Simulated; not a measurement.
# Ru4Si4Ba2, r2SCAN: a self-consistent calculation at fixed positions

Program: an electronic-structure code (development build), plane waves with its own PAW datasets. The cell is a known structure type with other elements put in, then strained and with its atoms displaced. It was generated, and needn't be a real material.

## Input

Lengths are in Å, energies in eV and positions fractional. Keys for the starting density, mixing and convergence are left out.

```yaml
crystal:
  lattice:
    - [3.357601, 2.822754, 0.004644]
    - [3.263789, -2.708777, -0.1911]
    - [0.325007, -0.414539, -11.271231]
  atoms:
    - { symbol: Ru, position: [0.190207, 0.254598, 0.9919] }
    - { symbol: Ru, position: [0.745307, 0.808201, 0.498003] }
    - { symbol: Ru, position: [0.783766, 0.857513, 0.024427] }
    - { symbol: Ru, position: [0.165725, 0.180519, 0.51377] }
    - { symbol: Si, position: [0.282545, 0.666891, 0.43515] }
    - { symbol: Si, position: [0.693124, 0.323838, 0.97033] }
    - { symbol: Si, position: [0.677624, 0.331304, 0.5752] }
    - { symbol: Si, position: [0.296858, 0.71315, 0.0648] }
    - { symbol: Ba, position: [0.214023, 0.797163, 0.759647] }
    - { symbol: Ba, position: [0.785232, 0.147072, 0.263312] }
kpoints:
  mp_grid: { grid: [4, 4, 2], shift: [0.5, 0.5, 0.5] }
magnetization:
  spin_polarized: false
scf:
  occupations: { method: fermi_dirac, width: 0.0179 }
  lower_state_search: "off"
hamiltonian:
  pseudopotentials: { kind: paw }
  xc: r2scan
basis:
  ecutwfc: 500
```

## Result

- Free energy: -38049.8457 eV per cell, -3804.9846 eV per atom (its zero depends on the PAW datasets)
- Energy extrapolated to zero smearing: -38049.8402 eV per cell
- Valence electrons: 100
- k-points at the start of the run: 16
- Spin: not polarised

Electrons near each atom are the smooth valence density's integral over a sphere (radii in Å: Ru 1.40, Si 1.40, Ba 1.40). The spheres may overlap, only waves up to 11 Å⁻¹ are summed, and the values aren't ionic charges.

| Atom | Electrons |
|---|---|
| Ru 1 | 15.78 |
| Ru 2 | 15.63 |
| Ru 3 | 15.88 |
| Ru 4 | 15.58 |
| Si 5 | 3.91 |
| Si 6 | 4.89 |
| Si 7 | 4.06 |
| Si 8 | 4.11 |
| Ba 9 | 7.39 |
| Ba 10 | 7.44 |

Long-wave Fourier components of the smooth valence density, as its integral over the cell times exp(-iG·r), in electrons:

| h k l | d, Å | Re | Im |
|---|---|---|---|
| 0 0 1 | 11.235 | 0.00 | -0.99 |
| 0 0 2 | 5.618 | 48.6 | -4.03 |
| 1 0 0 | 4.316 | 12.9 | 2.11 |
| 0 1 0 | 4.160 | 18.3 | -1.39 |
| 1 0 -1 | 4.055 | -9.94 | -1.94 |
| 0 1 1 | 4.024 | -5.34 | -4.95 |
| 1 0 1 | 4.003 | 12.1 | -1.41 |
| 0 1 -1 | 3.789 | 1.31 | -0.12 |
| 0 0 3 | 3.745 | 0.67 | -1.51 |
| 0 1 2 | 3.502 | 10.4 | -5.38 |
| 1 0 -2 | 3.454 | 5.17 | 2.40 |
| 1 0 2 | 3.391 | 10.7 | 1.32 |
| 1 1 0 | 3.305 | -19.4 | 0.94 |
| 1 1 1 | 3.222 | 3.80 | 9.25 |

This state isn't known to be the ground state.
